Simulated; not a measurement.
# Pt4Sb4Ca4, PBE: a self-consistent calculation at fixed positions

Program: an electronic-structure code (development build), plane waves with its own PAW datasets. The cell is a known structure type with other elements put in, at an estimated volume. It was generated, and needn't be a real material.

## Input

Lengths are in Å, energies in eV and positions fractional. Keys for the starting density, mixing and convergence are left out.

```yaml
crystal:
  lattice:
    - [7.000784, 0.0, 0.0]
    - [0.0, 7.000784, 0.0]
    - [0.0, 0.0, 7.000784]
  atoms:
    - { symbol: Pt, position: [0.0, 0.0, 0.0] }
    - { symbol: Pt, position: [0.5, 0.0, 0.5] }
    - { symbol: Pt, position: [0.5, 0.5, 0.0] }
    - { symbol: Pt, position: [0.0, 0.5, 0.5] }
    - { symbol: Sb, position: [0.374, 0.374, 0.374] }
    - { symbol: Sb, position: [0.126, 0.626, 0.874] }
    - { symbol: Sb, position: [0.874, 0.126, 0.626] }
    - { symbol: Sb, position: [0.626, 0.874, 0.126] }
    - { symbol: Ca, position: [0.62, 0.62, 0.62] }
    - { symbol: Ca, position: [0.88, 0.38, 0.12] }
    - { symbol: Ca, position: [0.12, 0.88, 0.38] }
    - { symbol: Ca, position: [0.38, 0.12, 0.88] }
kpoints:
  mp_grid: { grid: [3, 3, 3], shift: [0.0, 0.0, 0.0] }
magnetization:
  spin_polarized: false
scf:
  occupations: { method: fermi_dirac }
  lower_state_search: "off"
hamiltonian:
  pseudopotentials: { kind: paw }
  xc: pbe
basis:
  ecutwfc: 420
```

## Result

- Free energy: -83302.7240 eV per cell, -6941.8937 eV per atom (its zero depends on the PAW datasets)
- Energy extrapolated to zero smearing: -83302.5939 eV per cell
- Valence electrons: 172
- k-points at the start of the run: 4
- Spin: not polarised

Electrons near each atom are the smooth valence density's integral over a sphere (radii in Å: Pt 1.40, Sb 1.40, Ca 1.40). The spheres may overlap, only waves up to 11 Å⁻¹ are summed, and the values aren't ionic charges.

| Atom | Electrons |
|---|---|
| Pt 1 | 16.89 |
| Pt 2 | 16.89 |
| Pt 3 | 16.89 |
| Pt 4 | 16.89 |
| Sb 5 | 12.98 |
| Sb 6 | 12.98 |
| Sb 7 | 12.98 |
| Sb 8 | 12.98 |
| Ca 9 | 8.47 |
| Ca 10 | 8.47 |
| Ca 11 | 8.47 |
| Ca 12 | 8.47 |

Long-wave Fourier components of the smooth valence density, as its integral over the cell times exp(-iG·r), in electrons:

| h k l | d, Å | Re | Im |
|---|---|---|---|
| 0 1 1 | 4.950 | 0.00 | 8.61 |
| 0 1 -1 | 4.950 | 0.00 | 8.61 |
| 1 0 1 | 4.950 | 0.00 | 8.61 |
| 1 0 -1 | 4.950 | 0.00 | -8.61 |
| 1 1 0 | 4.950 | 0.00 | 8.61 |
| 1 -1 0 | 4.950 | 0.00 | 8.61 |
| 1 1 1 | 4.042 | 28.4 | 6.92 |
| 1 1 -1 | 4.042 | 28.4 | -6.92 |
| 1 -1 1 | 4.042 | 28.4 | -6.92 |
| 1 -1 -1 | 4.042 | 28.4 | 6.92 |
| 0 0 2 | 3.500 | 50.7 | 0.00 |
| 0 2 0 | 3.500 | 50.7 | 0.00 |
| 2 0 0 | 3.500 | 50.7 | 0.00 |
| 0 1 2 | 3.131 | 0.00 | -8.94 |

This state isn't known to be the ground state.
